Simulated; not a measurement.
# Mo2Zn2O8, PBE: a self-consistent calculation at fixed positions

Program: an electronic-structure code (development build), plane waves with its own PAW datasets. The cell is strained, with displaced atoms. It was generated, and needn't be a real material.

## Input

Lengths are in Å, energies in eV and positions fractional. Keys for the starting density, mixing and convergence are left out.

```yaml
crystal:
  lattice:
    - [4.80159, 0.011541, 0.11436]
    - [0.014096, 5.937555, -0.103754]
    - [0.092011, -0.088593, 4.855508]
  atoms:
    - { symbol: Mo, position: [0.006793, 0.802063, 0.235653] }
    - { symbol: Mo, position: [0.002403, 0.191022, 0.739822] }
    - { symbol: Zn, position: [0.49668, 0.687075, 0.747656] }
    - { symbol: Zn, position: [0.491506, 0.307911, 0.238197] }
    - { symbol: O, position: [0.247646, 0.626419, 0.393393] }
    - { symbol: O, position: [0.753583, 0.620355, 0.104485] }
    - { symbol: O, position: [0.752315, 0.375004, 0.597652] }
    - { symbol: O, position: [0.242475, 0.371313, 0.90274] }
    - { symbol: O, position: [0.774107, 0.885842, 0.590504] }
    - { symbol: O, position: [0.210545, 0.888902, 0.942225] }
    - { symbol: O, position: [0.203998, 0.110509, 0.434225] }
    - { symbol: O, position: [0.762984, 0.106136, 0.073039] }
kpoints:
  mp_grid: { grid: [4, 3, 4], shift: [0.0, 0.0, 0.0] }
magnetization:
  spin_polarized: false
scf:
  occupations: { method: fermi_dirac }
  lower_state_search: "off"
hamiltonian:
  pseudopotentials: { kind: paw }
  xc: pbe
basis:
  ecutwfc: 420
```

## Result

- Free energy: -21090.4766 eV per cell, -1757.5397 eV per atom (its zero depends on the PAW datasets)
- Energy extrapolated to zero smearing: -21090.4766 eV per cell
- Valence electrons: 100
- k-points at the start of the run: 26
- Spin: not polarised

Electrons near each atom are the smooth valence density's integral over a sphere (radii in Å: Mo 1.40, Zn 1.40, O 0.95). The spheres may overlap, only waves up to 11 Å⁻¹ are summed, and the values aren't ionic charges.

| Atom | Electrons |
|---|---|
| Mo 1 | 13.95 |
| Mo 2 | 13.88 |
| Zn 3 | 11.41 |
| Zn 4 | 11.47 |
| O 5 | 5.74 |
| O 6 | 5.73 |
| O 7 | 5.70 |
| O 8 | 5.74 |
| O 9 | 5.67 |
| O 10 | 5.79 |
| O 11 | 5.79 |
| O 12 | 5.68 |

Long-wave Fourier components of the smooth valence density, as the integral over the cell of the density times exp(-iG·r), in electrons:

| h k l | d, Å | Re | Im |
|---|---|---|---|
| 0 1 0 | 5.935 | 1.46 | 0.10 |
| 0 0 1 | 4.850 | 1.31 | -0.12 |
| 1 0 0 | 4.798 | 5.51 | -0.89 |
| 0 1 -1 | 3.823 | -2.50 | 0.16 |
| 1 1 0 | 3.742 | 15.3 | 0.44 |
| 1 -1 0 | 3.721 | 15.5 | -0.08 |
| 0 1 1 | 3.691 | 2.68 | 1.29 |
| 1 0 1 | 3.487 | -1.81 | -0.06 |
| 1 0 -1 | 3.340 | 0.63 | -0.32 |
| 1 -1 1 | 3.035 | -29.4 | -0.93 |
| 1 1 1 | 2.978 | 28.0 | 2.74 |
| 0 2 0 | 2.967 | -20.4 | -0.78 |
| 1 1 -1 | 2.947 | -28.2 | 2.97 |
| 1 -1 -1 | 2.876 | 28.1 | -3.40 |

This state isn't known to be the ground state.
